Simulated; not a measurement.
# EuAg2Ge2, a composed functional: a self-consistent calculation at fixed positions

Program: an electronic-structure code (development build), plane waves with its own PAW datasets. The cell is a known structure type with other elements put in, at an estimated volume. It was generated, and needn't be a real material.

## Input

Lengths are in Å, energies in eV and positions fractional. Keys for the starting density, mixing and convergence are left out.

```yaml
crystal:
  lattice:
    - [0.0, 4.593461, 0.0]
    - [4.593461, 0.0, 0.0]
    - [2.296731, 2.296731, -5.41952]
  atoms:
    - { symbol: Eu, position: [0.0, 0.0, 0.0] }
    - { symbol: Ag, position: [0.75, 0.25, 0.5] }
    - { symbol: Ag, position: [0.25, 0.75, 0.5] }
    - { symbol: Ge, position: [0.376, 0.376, 0.248] }
    - { symbol: Ge, position: [0.624, 0.624, 0.752] }
kpoints:
  mp_grid: { grid: [4, 4, 4], shift: [0.0, 0.0, 0.0] }
magnetization:
  spin_polarized: false
scf:
  occupations: { method: fermi_dirac }
  lower_state_search: "off"
hamiltonian:
  pseudopotentials: { kind: paw }
  xc: { exchange: b88, correlation: pbe }
basis:
  ecutwfc: 420
```

## Result

- Free energy: -32618.0769 eV per cell, -6523.6154 eV per atom (its zero depends on the PAW datasets)
- Energy extrapolated to zero smearing: -32617.6098 eV per cell
- Valence electrons: 83
- k-points at the start of the run: 13
- Spin: not polarised

Electrons near each atom are the smooth valence density's integral over a sphere (radii in Å: Eu 1.40, Ag 1.40, Ge 1.40). The spheres may overlap, only waves up to 11 Å⁻¹ are summed, and the values aren't ionic charges.

| Atom | Electrons |
|---|---|
| Eu 1 | 14.62 |
| Ag 2 | 18.14 |
| Ag 3 | 18.14 |
| Ge 4 | 12.86 |
| Ge 5 | 12.86 |

Long-wave Fourier components of the smooth valence density, as its integral over the cell times exp(-iG·r), in electrons:

| h k l | d, Å | Re | Im |
|---|---|---|---|
| 0 0 1 | 5.420 | -19.1 | 0.00 |
| 0 1 0 | 4.229 | -3.95 | 0.00 |
| 0 1 1 | 4.229 | -3.95 | 0.00 |
| 1 0 0 | 4.229 | -3.95 | 0.00 |
| 1 0 1 | 4.229 | -3.95 | 0.00 |
| 1 1 1 | 3.248 | 3.73 | 0.00 |
| 1 -1 0 | 3.248 | 3.73 | 0.00 |
| 0 1 2 | 2.840 | 22.1 | 0.00 |
| 0 1 -1 | 2.840 | 22.1 | 0.00 |
| 1 0 2 | 2.840 | 22.1 | 0.00 |
| 1 0 -1 | 2.840 | 22.1 | 0.00 |
| 1 1 0 | 2.786 | 33.1 | 0.00 |
| 1 1 2 | 2.786 | 33.1 | 0.00 |
| 1 -1 1 | 2.786 | 33.1 | 0.00 |

This state isn't known to be the ground state.
